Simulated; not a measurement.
# CdCuC2O6, HSE06: a self-consistent calculation at fixed positions

Program: an electronic-structure code (development build), plane waves with its own PAW datasets. The cell is a known structure type with other elements put in, then strained and with its atoms displaced. It was generated, and needn't be a real material.

## Input

Lengths are in Å, energies in eV and positions fractional. Keys for the starting density, mixing and convergence are left out.

```yaml
crystal:
  lattice:
    - [2.396764, 4.065468, 0.036244]
    - [-2.350866, 4.038969, -0.010845]
    - [0.036095, -2.685475, 5.137392]
  atoms:
    - { symbol: Cd, position: [0.001983, 0.002829, 0.019902] }
    - { symbol: Cu, position: [0.490472, 0.526731, 0.498367] }
    - { symbol: C, position: [0.243792, 0.271487, 0.73447] }
    - { symbol: C, position: [0.776709, 0.755975, 0.276174] }
    - { symbol: O, position: [0.775811, 0.774987, 0.834961] }
    - { symbol: O, position: [0.305142, 0.764801, 0.853831] }
    - { symbol: O, position: [0.761716, 0.309899, 0.844152] }
    - { symbol: O, position: [0.242313, 0.219686, 0.16152] }
    - { symbol: O, position: [0.680459, 0.227365, 0.149383] }
    - { symbol: O, position: [0.222819, 0.719556, 0.180294] }
kpoints:
  mp_grid: { grid: [3, 3, 2], shift: [0, 0, 0] }
magnetization:
  spin_polarized: false
scf:
  occupations: { method: gaussian, width: 0.0449 }
hamiltonian:
  pseudopotentials: { kind: paw }
  xc: hse06
basis:
  ecutwfc: 420
```

## Result

The hybrid ran on the mesh above. Its free energy and density were then corrected to a 5×5×4 mesh, by adding the change that a PBE run showed between the two meshes.

- Free energy: -18736.2474 eV per cell, -1873.6247 eV per atom (its zero depends on the PAW datasets)
- Valence electrons: 83
- k-points at the start of the run: 10
- Spin: not polarised

Electrons near each atom are the smooth valence density's integral over a sphere (radii in Å: Cd 1.40, Cu 1.40, C 1.06, O 0.95). The spheres may overlap, only waves up to 11 Å⁻¹ are summed, and the values aren't ionic charges.

| Atom | Electrons |
|---|---|
| Cd 1 | 24.21 |
| Cu 2 | 18.38 |
| C 3 | 2.69 |
| C 4 | 2.70 |
| O 5 | 5.82 |
| O 6 | 5.73 |
| O 7 | 5.63 |
| O 8 | 5.82 |
| O 9 | 5.84 |
| O 10 | 5.90 |

Long-wave Fourier components of the smooth valence density, as its integral over the cell times exp(-iG·r), in electrons:

| h k l | d, Å | Re | Im |
|---|---|---|---|
| 0 0 1 | 5.145 | 16.4 | -2.66 |
| 1 0 0 | 3.997 | -1.71 | -1.36 |
| 0 1 0 | 3.927 | -0.64 | 2.79 |
| 1 1 -1 | 3.913 | -0.55 | 3.59 |
| 0 1 -1 | 3.625 | 33.3 | -0.48 |
| 1 0 -1 | 3.602 | 33.7 | 2.55 |
| 1 1 0 | 3.597 | 33.4 | -0.85 |
| 1 0 1 | 2.844 | 20.9 | -0.40 |
| 1 1 -2 | 2.786 | 22.5 | -0.98 |
| 0 1 1 | 2.783 | 22.9 | -5.60 |
| 0 0 2 | 2.572 | 11.9 | -1.86 |
| 0 1 -2 | 2.478 | 6.79 | 5.05 |
| 1 1 1 | 2.463 | 5.83 | -0.73 |
| 1 0 -2 | 2.446 | 4.43 | 2.46 |

This state isn't known to be the ground state.
